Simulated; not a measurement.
# La2Zn8, PBEsol: a self-consistent calculation at fixed positions

Program: an electronic-structure code (development build), plane waves with its own PAW datasets. The cell is a known structure type with other elements put in, at an estimated volume, with no exact symmetry. It was generated, and needn't be a real material.

## Input

Lengths are in Å, energies in eV and positions fractional. Keys for the starting density, mixing and convergence are left out.

```yaml
crystal:
  lattice:
    - [3.30536576, 5.09391561, 0.04150704]
    - [3.39171006, -5.14700117, -0.09031451]
    - [0.04712974, -0.07825851, -6.13719109]
  atoms:
    - { symbol: La, position: [0.725638, 0.278234, 0.730025] }
    - { symbol: La, position: [0.256735, 0.728162, 0.261929] }
    - { symbol: Zn, position: [0.155858, 0.847203, 0.739968] }
    - { symbol: Zn, position: [0.843768, 0.14995, 0.23881] }
    - { symbol: Zn, position: [0.398942, 0.614821, 0.753455] }
    - { symbol: Zn, position: [0.609734, 0.386069, 0.247718] }
    - { symbol: Zn, position: [0.219558, 0.209038, 0.003868] }
    - { symbol: Zn, position: [0.786668, 0.786533, 0.50003] }
    - { symbol: Zn, position: [0.780602, 0.799697, 0.983214] }
    - { symbol: Zn, position: [0.205575, 0.204346, 0.491891] }
kpoints:
  mp_grid: { grid: [3, 3, 3], shift: [0.5, 0.0, 0.0] }
magnetization:
  spin_polarized: false
scf:
  occupations: { method: fermi_dirac }
  lower_state_search: "off"
hamiltonian:
  pseudopotentials: { kind: paw }
  xc: pbesol
basis:
  ecutwfc: 420
```

## Result

- Free energy: -38572.3022 eV per cell, -3857.2302 eV per atom (its zero depends on the PAW datasets)
- Energy extrapolated to zero smearing: -38572.1921 eV per cell
- Valence electrons: 118
- k-points at the start of the run: 14
- Spin: not polarised

Electrons near each atom are the smooth valence density's integral over a sphere (radii in Å: La 1.40, Zn 1.40). The spheres may overlap, only waves up to 11 Å⁻¹ are summed, and the values aren't ionic charges.

| Atom | Electrons |
|---|---|
| La 1 | 8.11 |
| La 2 | 8.10 |
| Zn 3 | 11.40 |
| Zn 4 | 11.40 |
| Zn 5 | 11.25 |
| Zn 6 | 11.23 |
| Zn 7 | 11.20 |
| Zn 8 | 11.24 |
| Zn 9 | 11.21 |
| Zn 10 | 11.23 |

Long-wave Fourier components of the smooth valence density, as its integral over the cell times exp(-iG·r), in electrons:

| h k l | d, Å | Re | Im |
|---|---|---|---|
| 0 0 1 | 6.135 | -1.27 | 0.30 |
| 0 1 0 | 5.645 | 5.32 | 0.19 |
| 1 0 0 | 5.563 | 2.96 | 0.52 |
| 1 -1 0 | 5.119 | 23.9 | -0.67 |
| 0 1 1 | 4.210 | -18.0 | -1.32 |
| 1 0 -1 | 4.125 | -15.8 | 1.54 |
| 1 0 1 | 4.118 | 13.2 | -0.41 |
| 0 1 -1 | 4.101 | 19.0 | -0.84 |
| 1 -1 -1 | 3.981 | -0.88 | 1.18 |
| 1 -1 1 | 3.882 | 2.87 | 2.87 |
| 1 1 0 | 3.348 | 13.5 | -0.41 |
| 0 0 2 | 3.068 | -7.94 | -0.30 |
| 1 -2 0 | 3.060 | 6.02 | 0.60 |
| 2 -1 0 | 3.021 | -0.22 | 0.20 |

This state isn't known to be the ground state.
